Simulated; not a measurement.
# Ga4Pt12, r2SCAN: a self-consistent calculation at fixed positions

Program: an electronic-structure code (development build), plane waves with its own PAW datasets. The cell matches entry 1523390 of the Crystallography Open Database, at 0.998 times its volume per atom.

## Input

Lengths are in Å, energies in eV and positions fractional. Keys for the starting density, mixing and convergence are left out.

```yaml
crystal:
  lattice:
    - [5.467744, 0.0, 0.0]
    - [0.0, 5.467744, 0.0]
    - [0.0, 0.0, 7.879434]
  atoms:
    - { symbol: Ga, position: [0.0, 0.5, 0.258] }
    - { symbol: Ga, position: [0.5, 0.0, 0.258] }
    - { symbol: Ga, position: [0.5, 0.0, 0.742] }
    - { symbol: Ga, position: [0.0, 0.5, 0.742] }
    - { symbol: Pt, position: [0.231, 0.731, 0.0] }
    - { symbol: Pt, position: [0.269, 0.231, 0.0] }
    - { symbol: Pt, position: [0.769, 0.269, 0.0] }
    - { symbol: Pt, position: [0.731, 0.769, 0.0] }
    - { symbol: Pt, position: [0.0, 0.0, 0.251] }
    - { symbol: Pt, position: [0.5, 0.5, 0.749] }
    - { symbol: Pt, position: [0.0, 0.0, 0.749] }
    - { symbol: Pt, position: [0.5, 0.5, 0.251] }
    - { symbol: Pt, position: [0.29, 0.79, 0.5] }
    - { symbol: Pt, position: [0.21, 0.29, 0.5] }
    - { symbol: Pt, position: [0.71, 0.21, 0.5] }
    - { symbol: Pt, position: [0.79, 0.71, 0.5] }
kpoints:
  mp_grid: { grid: [4, 4, 3], shift: [0.0, 0.0, 0.0] }
magnetization:
  spin_polarized: false
scf:
  occupations: { method: fermi_dirac }
  lower_state_search: "off"
hamiltonian:
  pseudopotentials: { kind: paw }
  xc: r2scan
basis:
  ecutwfc: 500
```

## Result

- Free energy: -165609.9783 eV per cell, -10350.6236 eV per atom (its zero depends on the PAW datasets)
- Energy extrapolated to zero smearing: -165609.8491 eV per cell
- Valence electrons: 268
- k-points at the start of the run: 12
- Spin: not polarised

Electrons near each atom are the smooth valence density's integral over a sphere (radii in Å: Ga 1.40, Pt 1.40). The spheres may overlap, only waves up to 11 Å⁻¹ are summed, and the values aren't ionic charges.

| Atom | Electrons |
|---|---|
| Ga 1 | 12.34 |
| Ga 2 | 12.34 |
| Ga 3 | 12.34 |
| Ga 4 | 12.34 |
| Pt 5 | 17.14 |
| Pt 6 | 17.14 |
| Pt 7 | 17.14 |
| Pt 8 | 17.14 |
| Pt 9 | 17.16 |
| Pt 10 | 17.16 |
| Pt 11 | 17.16 |
| Pt 12 | 17.16 |
| Pt 13 | 17.20 |
| Pt 14 | 17.20 |
| Pt 15 | 17.20 |
| Pt 16 | 17.20 |

Long-wave Fourier components of the smooth valence density, as its integral over the cell times exp(-iG·r), in electrons:

| h k l | d, Å | Re | Im |
|---|---|---|---|
| 0 0 1 | 7.879 | -2.84 | 0.00 |
| 0 0 2 | 3.940 | 12.3 | 0.00 |
| 1 1 0 | 3.866 | 7.76 | 0.00 |
| 1 -1 0 | 3.866 | 7.76 | 0.00 |
| 1 1 1 | 3.471 | 4.00 | 0.00 |
| 1 1 -1 | 3.471 | 4.00 | 0.00 |
| 1 -1 1 | 3.471 | 4.00 | 0.00 |
| 1 -1 -1 | 3.471 | 4.00 | 0.00 |
| 1 1 2 | 2.760 | -8.75 | 0.00 |
| 1 1 -2 | 2.760 | -8.75 | 0.00 |
| 1 -1 2 | 2.760 | -8.75 | 0.00 |
| 1 -1 -2 | 2.760 | -8.75 | 0.00 |
| 0 2 0 | 2.734 | 0.78 | 0.00 |
| 2 0 0 | 2.734 | 0.78 | 0.00 |

This state isn't known to be the ground state.
